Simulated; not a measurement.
# SeRb2Cl6, r2SCAN: a self-consistent calculation at fixed positions

Program: an electronic-structure code (development build), plane waves with its own PAW datasets. The cell is a slab in vacuum. It was generated, and needn't be a real material.

## Input

Lengths are in Å, energies in eV and positions fractional. Keys for the starting density, mixing and convergence are left out.

```yaml
crystal:
  lattice:
    - [7.111867, 0.0, 0.0]
    - [3.187116, -6.089864, 0.0]
    - [0.0, 0.0, 16.182019]
  atoms:
    - { symbol: Se, position: [0.116303, 0.205122, 0.173456] }
    - { symbol: Rb, position: [0.42717, 0.539152, 0.258044] }
    - { symbol: Rb, position: [0.809897, 0.83786, 0.08439] }
    - { symbol: Cl, position: [0.310708, 0.32639, 0.090589] }
    - { symbol: Cl, position: [0.422751, 0.059737, 0.255483] }
    - { symbol: Cl, position: [0.94657, 0.030495, 0.272142] }
    - { symbol: Cl, position: [0.811716, 0.35145, 0.085353] }
    - { symbol: Cl, position: [0.929907, 0.527991, 0.254628] }
    - { symbol: Cl, position: [0.294748, 0.870333, 0.086304] }
kpoints:
  mp_grid: { grid: [3, 3, 1], shift: [0.5, 0.0, 0.0] }
magnetization:
  spin_polarized: false
scf:
  occupations: { method: fermi_dirac }
  lower_state_search: "off"
hamiltonian:
  pseudopotentials: { kind: paw }
  xc: r2scan
basis:
  ecutwfc: 500
```

## Result

- Free energy: -18546.2785 eV per cell, -2060.6976 eV per atom (its zero depends on the PAW datasets)
- Energy extrapolated to zero smearing: -18546.2785 eV per cell
- Valence electrons: 76
- k-points at the start of the run: 5
- Spin: not polarised

Electrons near each atom are the smooth valence density's integral over a sphere (radii in Å: Se 1.40, Rb 1.40, Cl 1.28). The spheres may overlap, only waves up to 11 Å⁻¹ are summed, and the values aren't ionic charges.

| Atom | Electrons |
|---|---|
| Se 1 | 14.82 |
| Rb 2 | 7.44 |
| Rb 3 | 7.44 |
| Cl 4 | 6.20 |
| Cl 5 | 6.21 |
| Cl 6 | 6.15 |
| Cl 7 | 6.20 |
| Cl 8 | 6.19 |
| Cl 9 | 6.18 |

Long-wave Fourier components of the smooth valence density, as the integral over the cell of the density times exp(-iG·r), in electrons:

| h k l | d, Å | Re | Im |
|---|---|---|---|
| 0 0 1 | 16.182 | 30.4 | -58.2 |
| 0 0 2 | 8.091 | -22.7 | -32.8 |
| 1 0 0 | 6.301 | 11.1 | -10.1 |
| 0 1 0 | 6.090 | 4.22 | -13.9 |
| 1 1 0 | 5.978 | -6.83 | -12.7 |
| 1 0 1 | 5.872 | -4.22 | -12.7 |
| 1 0 -1 | 5.872 | 14.6 | 5.43 |
| 0 1 1 | 5.700 | -9.81 | -8.60 |
| 0 1 -1 | 5.700 | 14.9 | -2.83 |
| 1 1 1 | 5.608 | -15.9 | -0.79 |
| 1 1 -1 | 5.608 | 5.81 | -11.3 |
| 0 0 3 | 5.394 | -10.6 | 1.20 |
| 1 0 2 | 4.971 | -11.4 | -0.85 |
| 1 0 -2 | 4.971 | 2.56 | 15.0 |

This state isn't known to be the ground state.
